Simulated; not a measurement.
# RhCe2In8, PBE: a self-consistent calculation at fixed positions

Program: an electronic-structure code (development build), plane waves with its own PAW datasets. The cell is a slab in vacuum. It was generated, and needn't be a real material.

## Input

Lengths are in Å, energies in eV and positions fractional. Keys for the starting density, mixing and convergence are left out.

```yaml
crystal:
  lattice:
    - [4.709563, 0.0, 0.0]
    - [-0.067078, 13.170317, 0.0]
    - [0.0, 0.0, 13.045882]
  atoms:
    - { symbol: Rh, position: [0.946188, 0.929425, 0.190532] }
    - { symbol: Ce, position: [0.007732, 0.200171, 0.282564] }
    - { symbol: Ce, position: [0.00179, 0.644195, 0.071328] }
    - { symbol: In, position: [0.523482, 0.357209, 0.3233] }
    - { symbol: In, position: [0.969614, 0.44688, 0.180198] }
    - { symbol: In, position: [0.508986, 0.037253, 0.218322] }
    - { symbol: In, position: [0.017749, 0.094003, 0.060259] }
    - { symbol: In, position: [0.475656, 0.827004, 0.161286] }
    - { symbol: In, position: [0.974092, 0.787669, 0.303679] }
    - { symbol: In, position: [0.499885, 0.270239, 0.123526] }
    - { symbol: In, position: [0.483207, 0.577247, 0.24294] }
kpoints:
  mp_grid: { grid: [4, 2, 1], shift: [0.5, 0.0, 0.0] }
magnetization:
  spin_polarized: false
scf:
  occupations: { method: fermi_dirac }
  lower_state_search: "off"
hamiltonian:
  pseudopotentials: { kind: paw }
  xc: pbe
basis:
  ecutwfc: 420
```

## Result

- Free energy: -64332.9154 eV per cell, -5848.4469 eV per atom (its zero depends on the PAW datasets)
- Energy extrapolated to zero smearing: -64332.4859 eV per cell
- Valence electrons: 145
- k-points at the start of the run: 4
- Spin: not polarised

Electrons near each atom are the smooth valence density's integral over a sphere (radii in Å: Rh 1.40, Ce 1.40, In 1.40). The spheres may overlap, only waves up to 11 Å⁻¹ are summed, and the values aren't ionic charges.

| Atom | Electrons |
|---|---|
| Rh 1 | 16.37 |
| Ce 2 | 9.34 |
| Ce 3 | 9.31 |
| In 4 | 11.49 |
| In 5 | 11.50 |
| In 6 | 11.56 |
| In 7 | 11.37 |
| In 8 | 11.52 |
| In 9 | 11.52 |
| In 10 | 11.42 |
| In 11 | 11.40 |

Long-wave Fourier components of the smooth valence density, as its integral over the cell times exp(-iG·r), in electrons:

| h k l | d, Å | Re | Im |
|---|---|---|---|
| 0 1 0 | 13.170 | 10.5 | -1.93 |
| 0 0 1 | 13.046 | 39.8 | -115 |
| 0 1 1 | 9.268 | 9.93 | -6.52 |
| 0 1 -1 | 9.268 | 9.21 | 8.80 |
| 0 2 0 | 6.585 | -0.43 | 7.95 |
| 0 0 2 | 6.523 | -55.6 | -41.8 |
| 0 2 1 | 5.879 | 20.4 | -11.9 |
| 0 2 -1 | 5.879 | -8.13 | -8.24 |
| 0 1 2 | 5.845 | 0.98 | -17.2 |
| 0 1 -2 | 5.845 | -6.89 | 7.32 |
| 1 0 0 | 4.710 | 8.23 | 6.10 |
| 0 2 2 | 4.634 | -9.18 | -31.6 |
| 0 2 -2 | 4.634 | -5.58 | -7.41 |
| 1 -1 0 | 4.442 | 13.2 | -10.0 |

This state isn't known to be the ground state.
